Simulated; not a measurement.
# BiTe2Mg, a composed functional: a self-consistent calculation at fixed positions

Program: an electronic-structure code (development build), plane waves with its own PAW datasets. The cell is a known structure type with other elements put in, at an estimated volume. It was generated, and needn't be a real material.

## Input

Lengths are in Å, energies in eV and positions fractional. Keys for the starting density, mixing and convergence are left out.

```yaml
crystal:
  lattice:
    - [1.207228, -4.168903, 0.0]
    - [1.207228, -1.909657, -3.705801]
    - [7.801777, 0.0, 0.0]
  atoms:
    - { symbol: Bi, position: [0.5, 0.5, 0.5] }
    - { symbol: Te, position: [0.75, 0.75, 0.75] }
    - { symbol: Te, position: [0.25, 0.25, 0.25] }
    - { symbol: Mg, position: [0.0, 0.0, 0.0] }
kpoints:
  mp_grid: { grid: [5, 5, 3], shift: [0.5, 0.5, 0.0] }
magnetization:
  spin_polarized: false
scf:
  occupations: { method: fermi_dirac }
  lower_state_search: "off"
hamiltonian:
  pseudopotentials: { kind: paw }
  xc: { exchange: rpw86, correlation: pbe }
basis:
  ecutwfc: 420
```

## Result

- Free energy: -28479.8278 eV per cell, -7119.9569 eV per atom (its zero depends on the PAW datasets)
- Energy extrapolated to zero smearing: -28479.7897 eV per cell
- Valence electrons: 57
- k-points at the start of the run: 24
- Spin: not polarised

Electrons near each atom are the smooth valence density's integral over a sphere (radii in Å: Bi 1.40, Te 1.40, Mg 1.40). The spheres may overlap, only waves up to 11 Å⁻¹ are summed, and the values aren't ionic charges.

| Atom | Electrons |
|---|---|
| Bi 1 | 12.75 |
| Te 2 | 14.15 |
| Te 3 | 14.15 |
| Mg 4 | 8.77 |

Long-wave Fourier components of the smooth valence density, as its integral over the cell times exp(-iG·r), in electrons:

| h k l | d, Å | Re | Im |
|---|---|---|---|
| 0 0 1 | 7.388 | -3.99 | 0.00 |
| 1 0 0 | 3.706 | -1.86 | 0.00 |
| 1 1 1 | 3.706 | -1.86 | 0.00 |
| 0 1 0 | 3.706 | -1.86 | 0.00 |
| 0 0 2 | 3.694 | -4.91 | 0.00 |
| 1 1 0 | 3.560 | -4.75 | 0.00 |
| 0 1 1 | 3.560 | -4.72 | 0.00 |
| 1 0 1 | 3.560 | -4.72 | 0.00 |
| 0 1 -1 | 3.111 | 34.7 | 0.00 |
| 1 0 -1 | 3.111 | 34.7 | 0.00 |
| 1 1 2 | 3.111 | 34.7 | 0.00 |
| 1 1 -1 | 2.867 | -0.56 | 0.00 |
| 0 1 2 | 2.867 | -0.58 | 0.00 |
| 1 0 2 | 2.867 | -0.58 | 0.00 |

This state isn't known to be the ground state.
